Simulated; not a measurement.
# B4In3GeSc12, r2SCAN: a self-consistent calculation at fixed positions

Program: an electronic-structure code (development build), plane waves with its own PAW datasets. The cell is a crystal's, with a point defect. It was generated, and needn't be a real material.

## Input

Lengths are in Å, energies in eV and positions fractional. Keys for the starting density, mixing and convergence are left out.

```yaml
crystal:
  lattice:
    - [8.996089, 0.004598, -0.136586]
    - [0.004598, 9.045239, -0.018613]
    - [-0.068293, -0.009307, 4.537169]
  atoms:
    - { symbol: B, position: [0.256272, 0.254685, 0.496231] }
    - { symbol: B, position: [0.252108, 0.751506, 0.489547] }
    - { symbol: B, position: [0.756876, 0.246793, 0.506787] }
    - { symbol: B, position: [0.74766, 0.756813, 0.485864] }
    - { symbol: In, position: [0.010621, 0.024042, 0.992527] }
    - { symbol: Ge, position: [0.999356, 0.503482, 0.00942] }
    - { symbol: In, position: [0.509679, 0.004857, 0.965928] }
    - { symbol: In, position: [0.49551, 0.487141, 0.978764] }
    - { symbol: Sc, position: [0.003007, 0.256264, 0.498116] }
    - { symbol: Sc, position: [0.015493, 0.741139, 0.49961] }
    - { symbol: Sc, position: [0.486082, 0.25166, 0.500899] }
    - { symbol: Sc, position: [0.507804, 0.744117, 0.482565] }
    - { symbol: Sc, position: [0.241744, 0.998845, 0.492453] }
    - { symbol: Sc, position: [0.249089, 0.522543, 0.507707] }
    - { symbol: Sc, position: [0.734233, 0.995613, 0.512165] }
    - { symbol: Sc, position: [0.737299, 0.494419, 0.510863] }
    - { symbol: Sc, position: [0.252628, 0.241401, 0.01129] }
    - { symbol: Sc, position: [0.246763, 0.74456, 0.011291] }
    - { symbol: Sc, position: [0.756022, 0.241013, 0.013498] }
    - { symbol: Sc, position: [0.748838, 0.763938, 0.042072] }
kpoints:
  mp_grid: { grid: [2, 2, 4], shift: [0.5, 0.5, 0.5] }
magnetization:
  spin_polarized: false
scf:
  occupations: { method: fermi_dirac, width: 0.1349 }
  lower_state_search: "off"
hamiltonian:
  pseudopotentials: { kind: paw }
  xc: r2scan
basis:
  ecutwfc: 500
```

## Result

- Free energy: -47459.6994 eV per cell, -2372.9850 eV per atom (its zero depends on the PAW datasets)
- Energy extrapolated to zero smearing: -47459.3775 eV per cell
- Valence electrons: 197
- k-points at the start of the run: 8
- Spin: not polarised

Electrons near each atom are the smooth valence density's integral over a sphere (radii in Å: B 1.15, In 1.40, Ge 1.40, Sc 1.40). The spheres may overlap, only waves up to 11 Å⁻¹ are summed, and the values aren't ionic charges.

| Atom | Electrons |
|---|---|
| B 1 | 3.12 |
| B 2 | 3.28 |
| B 3 | 3.06 |
| B 4 | 3.18 |
| In 5 | 11.65 |
| Ge 6 | 12.86 |
| In 7 | 11.66 |
| In 8 | 11.64 |
| Sc 9 | 9.70 |
| Sc 10 | 9.71 |
| Sc 11 | 9.78 |
| Sc 12 | 9.74 |
| Sc 13 | 9.69 |
| Sc 14 | 9.79 |
| Sc 15 | 9.75 |
| Sc 16 | 9.61 |
| Sc 17 | 9.71 |
| Sc 18 | 9.71 |
| Sc 19 | 9.69 |
| Sc 20 | 9.76 |

Long-wave Fourier components of the smooth valence density, as its integral over the cell times exp(-iG·r), in electrons:

| h k l | d, Å | Re | Im |
|---|---|---|---|
| 0 1 0 | 9.045 | -0.82 | -1.49 |
| 1 0 0 | 8.993 | 0.21 | -2.02 |
| 1 1 0 | 6.380 | -0.87 | 1.20 |
| 1 -1 0 | 6.374 | -2.53 | 1.98 |
| 0 0 1 | 4.536 | -1.38 | -0.98 |
| 0 2 0 | 4.523 | -1.44 | -5.08 |
| 2 0 0 | 4.497 | -0.94 | -6.29 |
| 1 0 -1 | 4.100 | 2.90 | 3.74 |
| 0 1 -1 | 4.061 | -2.65 | -4.55 |
| 0 1 1 | 4.048 | 3.03 | -2.55 |
| 1 2 0 | 4.042 | -4.67 | -2.95 |
| 1 -2 0 | 4.039 | 5.43 | 5.57 |
| 2 1 0 | 4.028 | 0.46 | -7.36 |
| 2 -1 0 | 4.025 | -9.36 | -0.43 |

This state isn't known to be the ground state.
